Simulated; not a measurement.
# Eu4Bi2, RPBE: a self-consistent calculation at fixed positions

Program: an electronic-structure code (development build), plane waves with its own PAW datasets. The cell is a known structure type with other elements put in, then strained and with its atoms displaced. It was generated, and needn't be a real material.

## Input

Lengths are in Å, energies in eV and positions fractional. Keys for the starting density, mixing and convergence are left out.

```yaml
crystal:
  lattice:
    - [-0.051447, 5.075469, 0.03394]
    - [5.036036, -0.051447, 0.073091]
    - [2.365131, 2.452963, -8.714702]
  atoms:
    - { symbol: Eu, position: [0.501532, 0.997413, 0.009377] }
    - { symbol: Eu, position: [9.0e-05, 0.497621, 0.002793] }
    - { symbol: Eu, position: [0.327402, 0.322242, 0.345956] }
    - { symbol: Eu, position: [0.665323, 0.659247, 0.66014] }
    - { symbol: Bi, position: [0.138274, 0.14032, 0.721609] }
    - { symbol: Bi, position: [0.864026, 0.8646, 0.279464] }
kpoints:
  mp_grid: { grid: [4, 4, 2], shift: [0.0, 0.5, 0.0] }
magnetization:
  spin_polarized: false
scf:
  occupations: { method: fermi_dirac }
  lower_state_search: "off"
hamiltonian:
  pseudopotentials: { kind: paw }
  xc: rpbe
basis:
  ecutwfc: 420
```

## Result

- Free energy: -59910.1886 eV per cell, -9985.0314 eV per atom (its zero depends on the PAW datasets)
- Energy extrapolated to zero smearing: -59908.4156 eV per cell
- Valence electrons: 98
- k-points at the start of the run: 16
- Spin: not polarised

Electrons near each atom are the smooth valence density's integral over a sphere (radii in Å: Eu 1.40, Bi 1.40). The spheres may overlap, only waves up to 11 Å⁻¹ are summed, and the values aren't ionic charges.

| Atom | Electrons |
|---|---|
| Eu 1 | 14.74 |
| Eu 2 | 14.74 |
| Eu 3 | 14.68 |
| Eu 4 | 14.67 |
| Bi 5 | 12.92 |
| Bi 6 | 12.93 |

Long-wave Fourier components of the smooth valence density, as its integral over the cell times exp(-iG·r), in electrons:

| h k l | d, Å | Re | Im |
|---|---|---|---|
| 0 0 1 | 8.765 | 9.08 | -0.85 |
| 1 0 0 | 4.892 | 2.15 | -0.29 |
| 0 1 0 | 4.876 | 2.01 | -0.98 |
| 1 0 1 | 4.856 | 2.35 | 0.48 |
| 0 1 1 | 4.801 | 2.43 | -1.27 |
| 0 0 2 | 4.382 | -5.19 | -1.42 |
| 0 1 -1 | 3.870 | 5.59 | 2.50 |
| 1 0 -1 | 3.858 | 5.72 | 0.66 |
| 1 0 2 | 3.805 | 5.46 | 0.96 |
| 0 1 2 | 3.760 | 5.35 | -0.09 |
| 1 -1 0 | 3.611 | 19.1 | -0.17 |
| 1 1 1 | 3.537 | 18.7 | 1.48 |
| 1 -1 1 | 3.352 | -35.8 | 1.85 |
| 1 -1 -1 | 3.326 | -35.5 | -0.21 |

This state isn't known to be the ground state.
